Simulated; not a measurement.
# Tl4AsSnS4, r2SCAN: a self-consistent calculation at fixed positions

Program: an electronic-structure code (development build), plane waves with its own PAW datasets. The cell is a crystal's, with a point defect. It was generated, and needn't be a real material.

## Input

Lengths are in Å, energies in eV and positions fractional. Keys for the starting density, mixing and convergence are left out.

```yaml
crystal:
  lattice:
    - [0.011671, 3.985319, -0.022756]
    - [5.438115, -1.976815, 0.016741]
    - [-0.053202, 2.057452, -11.371336]
  atoms:
    - { symbol: Tl, position: [0.976466, 0.785469, 0.82009] }
    - { symbol: Tl, position: [0.088539, 0.324799, 0.197605] }
    - { symbol: Tl, position: [0.914663, 0.234815, 0.615922] }
    - { symbol: Tl, position: [0.15611, 0.72869, 0.403341] }
    - { symbol: As, position: [0.469218, 0.778617, 0.965289] }
    - { symbol: Sn, position: [0.616684, 0.28631, 0.010081] }
    - { symbol: S, position: [0.257718, 0.185833, 0.759455] }
    - { symbol: S, position: [0.814286, 0.796406, 0.267922] }
    - { symbol: S, position: [0.543371, 0.790096, 0.59937] }
    - { symbol: S, position: [0.481861, 0.308345, 0.402698] }
kpoints:
  mp_grid: { grid: [5, 4, 2], shift: [0.0, 0.5, 0.0] }
magnetization:
  spin_polarized: false
scf:
  occupations: { method: fermi_dirac }
  lower_state_search: "off"
hamiltonian:
  pseudopotentials: { kind: paw }
  xc: r2scan
basis:
  ecutwfc: 500
```

## Result

- Free energy: -60357.7094 eV per cell, -6035.7709 eV per atom (its zero depends on the PAW datasets)
- Energy extrapolated to zero smearing: -60357.6470 eV per cell
- Valence electrons: 105
- k-points at the start of the run: 20
- Spin: not polarised

Electrons near each atom are the smooth valence density's integral over a sphere (radii in Å: Tl 1.40, As 1.40, Sn 1.40, S 1.32). The spheres may overlap, only waves up to 11 Å⁻¹ are summed, and the values aren't ionic charges.

| Atom | Electrons |
|---|---|
| Tl 1 | 11.51 |
| Tl 2 | 11.25 |
| Tl 3 | 11.30 |
| Tl 4 | 11.22 |
| As 5 | 14.09 |
| Sn 6 | 12.07 |
| S 7 | 5.48 |
| S 8 | 5.28 |
| S 9 | 5.21 |
| S 10 | 5.13 |

Long-wave Fourier components of the smooth valence density, as its integral over the cell times exp(-iG·r), in electrons:

| h k l | d, Å | Re | Im |
|---|---|---|---|
| 0 0 1 | 11.359 | 7.79 | 3.01 |
| 0 0 2 | 5.680 | 7.03 | 6.81 |
| 0 1 0 | 5.444 | -0.40 | 2.92 |
| 0 1 -1 | 4.921 | 4.86 | -8.98 |
| 0 1 1 | 4.897 | -5.04 | 11.6 |
| 0 1 -2 | 3.942 | 26.3 | 2.12 |
| 0 1 2 | 3.918 | -29.1 | 5.05 |
| 0 0 3 | 3.786 | 12.7 | 6.27 |
| 1 0 1 | 3.704 | -20.9 | 4.09 |
| 1 0 0 | 3.694 | 3.16 | -1.40 |
| 1 -1 1 | 3.693 | 2.27 | 0.60 |
| 1 -1 0 | 3.678 | -7.53 | 5.20 |
| 1 0 2 | 3.372 | -18.0 | 1.04 |
| 1 -1 2 | 3.367 | 2.59 | 1.05 |

This state isn't known to be the ground state.
